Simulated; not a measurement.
# S8RbRh5, PBE: a self-consistent calculation at fixed positions

Program: an electronic-structure code (development build), plane waves with its own PAW datasets. The cell is a known structure type with other elements put in, then strained and with its atoms displaced. It was generated, and needn't be a real material.

## Input

Lengths are in Å, energies in eV and positions fractional. Keys for the starting density, mixing and convergence are left out.

```yaml
crystal:
  lattice:
    - [-0.058733, 3.457489, -0.033908]
    - [8.720567, -1.88047, 0.119599]
    - [2.04965, 0.044746, -8.295552]
  atoms:
    - { symbol: S, position: [0.213453, 0.489731, 0.844633] }
    - { symbol: S, position: [0.72471, 0.516083, 0.150858] }
    - { symbol: Rb, position: [0.497461, 0.984063, 0.503807] }
    - { symbol: S, position: [0.161975, 0.331679, 0.506496] }
    - { symbol: S, position: [0.838676, 0.645648, 0.492134] }
    - { symbol: S, position: [0.070487, 0.175389, 0.166164] }
    - { symbol: S, position: [0.904811, 0.825189, 0.831941] }
    - { symbol: S, position: [0.564799, 0.149854, 0.853553] }
    - { symbol: S, position: [0.465872, 0.844048, 0.148638] }
    - { symbol: Rh, position: [0.306417, 0.600453, 0.338175] }
    - { symbol: Rh, position: [0.698372, 0.395837, 0.680686] }
    - { symbol: Rh, position: [0.336873, 0.675699, 0.005741] }
    - { symbol: Rh, position: [0.670952, 0.319785, 0.01821] }
    - { symbol: Rh, position: [0.014055, 0.997794, 0.985823] }
kpoints:
  mp_grid: { grid: [5, 2, 2], shift: [0.0, 0.5, 0.5] }
magnetization:
  spin_polarized: false
scf:
  occupations: { method: fermi_dirac }
  lower_state_search: "off"
hamiltonian:
  pseudopotentials: { kind: paw }
  xc: pbe
basis:
  ecutwfc: 420
```

## Result

- Free energy: -42504.1631 eV per cell, -3036.0117 eV per atom (its zero depends on the PAW datasets)
- Energy extrapolated to zero smearing: -42504.0974 eV per cell
- Valence electrons: 142
- k-points at the start of the run: 10
- Spin: not polarised

Electrons near each atom are the smooth valence density's integral over a sphere (radii in Å: S 1.32, Rb 1.40, Rh 1.40). The spheres may overlap, only waves up to 11 Å⁻¹ are summed, and the values aren't ionic charges.

| Atom | Electrons |
|---|---|
| S 1 | 5.51 |
| S 2 | 5.60 |
| Rb 3 | 7.47 |
| S 4 | 5.31 |
| S 5 | 5.54 |
| S 6 | 5.45 |
| S 7 | 5.50 |
| S 8 | 5.75 |
| S 9 | 5.76 |
| Rh 10 | 16.56 |
| Rh 11 | 16.46 |
| Rh 12 | 16.79 |
| Rh 13 | 16.70 |
| Rh 14 | 16.76 |

Long-wave Fourier components of the smooth valence density, as its integral over the cell times exp(-iG·r), in electrons:

| h k l | d, Å | Re | Im |
|---|---|---|---|
| 0 1 0 | 8.457 | -21.2 | 0.39 |
| 0 0 1 | 8.318 | 31.7 | 0.15 |
| 0 1 1 | 6.753 | 26.7 | 1.14 |
| 0 1 -1 | 5.350 | -2.72 | -2.87 |
| 0 2 0 | 4.229 | 7.19 | 0.45 |
| 0 2 1 | 4.175 | -31.2 | 2.61 |
| 0 0 2 | 4.159 | 29.1 | -0.20 |
| 0 1 2 | 4.125 | -0.71 | 4.38 |
| 0 2 -1 | 3.463 | 12.4 | -2.18 |
| 0 1 -2 | 3.434 | 26.0 | -0.28 |
| 1 -1 0 | 3.411 | -10.0 | 0.80 |
| 0 2 2 | 3.376 | 17.1 | 3.08 |
| 1 0 0 | 3.361 | -9.36 | 0.32 |
| 1 0 1 | 3.188 | -12.4 | 3.62 |

This state isn't known to be the ground state.
